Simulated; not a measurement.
# Al11Mn4, a composed functional: a self-consistent calculation at fixed positions

Program: an electronic-structure code (development build), plane waves with its own PAW datasets. The cell is strained, with displaced atoms. It was generated, and needn't be a real material.

## Input

Lengths are in Å, energies in eV and positions fractional. Keys for the starting density, mixing and convergence are left out.

```yaml
crystal:
  lattice:
    - [5.234396, -0.138754, -0.032093]
    - [-2.606709, 8.676089, -0.108943]
    - [-0.969127, -0.235344, 4.934017]
  atoms:
    - { symbol: Al, position: [0.71765, 0.377894, 0.155094] }
    - { symbol: Al, position: [0.227211, 0.624477, 0.823895] }
    - { symbol: Al, position: [0.047828, 0.988342, 0.978964] }
    - { symbol: Al, position: [0.883353, 0.148439, 0.438772] }
    - { symbol: Al, position: [0.132962, 0.862089, 0.505856] }
    - { symbol: Mn, position: [0.797222, 0.42897, 0.681007] }
    - { symbol: Mn, position: [0.116362, 0.598005, 0.317792] }
    - { symbol: Al, position: [0.097274, 0.306172, 0.006147] }
    - { symbol: Al, position: [0.811966, 0.667233, 0.925991] }
    - { symbol: Al, position: [0.489138, 0.107703, 0.877762] }
    - { symbol: Al, position: [0.480028, 0.881619, 0.10268] }
    - { symbol: Mn, position: [0.371514, 0.133689, 0.391858] }
    - { symbol: Mn, position: [0.629107, 0.857028, 0.626261] }
    - { symbol: Al, position: [0.308706, 0.336829, 0.529062] }
    - { symbol: Al, position: [0.620032, 0.627028, 0.43364] }
kpoints:
  mp_grid: { grid: [4, 2, 4], shift: [0.5, 0.5, 0.5] }
magnetization:
  spin_polarized: false
scf:
  occupations: { method: gaussian, width: 0.0759 }
  lower_state_search: "off"
hamiltonian:
  pseudopotentials: { kind: paw }
  xc: { exchange: r2scan, correlation: pbesol }
basis:
  ecutwfc: 500
```

## Result

- Free energy: -21593.7110 eV per cell, -1439.5807 eV per atom (its zero depends on the PAW datasets)
- Energy extrapolated to zero smearing: -21593.6982 eV per cell
- Valence electrons: 93
- k-points at the start of the run: 16
- Spin: not polarised

Electrons near each atom are the smooth valence density's integral over a sphere (radii in Å: Al 1.40, Mn 1.40). The spheres may overlap, only waves up to 11 Å⁻¹ are summed, and the values aren't ionic charges.

| Atom | Electrons |
|---|---|
| Al 1 | 2.40 |
| Al 2 | 2.41 |
| Al 3 | 2.35 |
| Al 4 | 2.21 |
| Al 5 | 2.25 |
| Mn 6 | 14.86 |
| Mn 7 | 14.72 |
| Al 8 | 2.18 |
| Al 9 | 2.45 |
| Al 10 | 2.40 |
| Al 11 | 2.28 |
| Mn 12 | 14.94 |
| Mn 13 | 14.76 |
| Al 14 | 2.72 |
| Al 15 | 2.49 |

Long-wave Fourier components of the smooth valence density, as its integral over the cell times exp(-iG·r), in electrons:

| h k l | d, Å | Re | Im |
|---|---|---|---|
| 0 1 0 | 8.585 | -5.47 | 2.37 |
| 1 -1 0 | 4.967 | -17.8 | -8.82 |
| 0 0 1 | 4.924 | -27.7 | 1.36 |
| 1 0 0 | 4.865 | -3.77 | 3.03 |
| 0 1 -1 | 4.401 | 0.19 | 0.52 |
| 0 2 0 | 4.293 | 6.61 | -2.50 |
| 0 1 1 | 4.152 | -4.43 | -0.86 |
| 1 -2 0 | 3.894 | 38.9 | 8.70 |
| 1 0 -1 | 3.889 | 34.6 | 4.72 |
| 1 -1 -1 | 3.846 | 10.4 | -0.47 |
| 1 1 0 | 3.750 | -24.1 | -2.22 |
| 0 2 -1 | 3.350 | 29.3 | -0.13 |
| 1 1 -1 | 3.300 | -3.88 | -2.02 |
| 1 -1 1 | 3.228 | -1.43 | 7.17 |

This state isn't known to be the ground state.
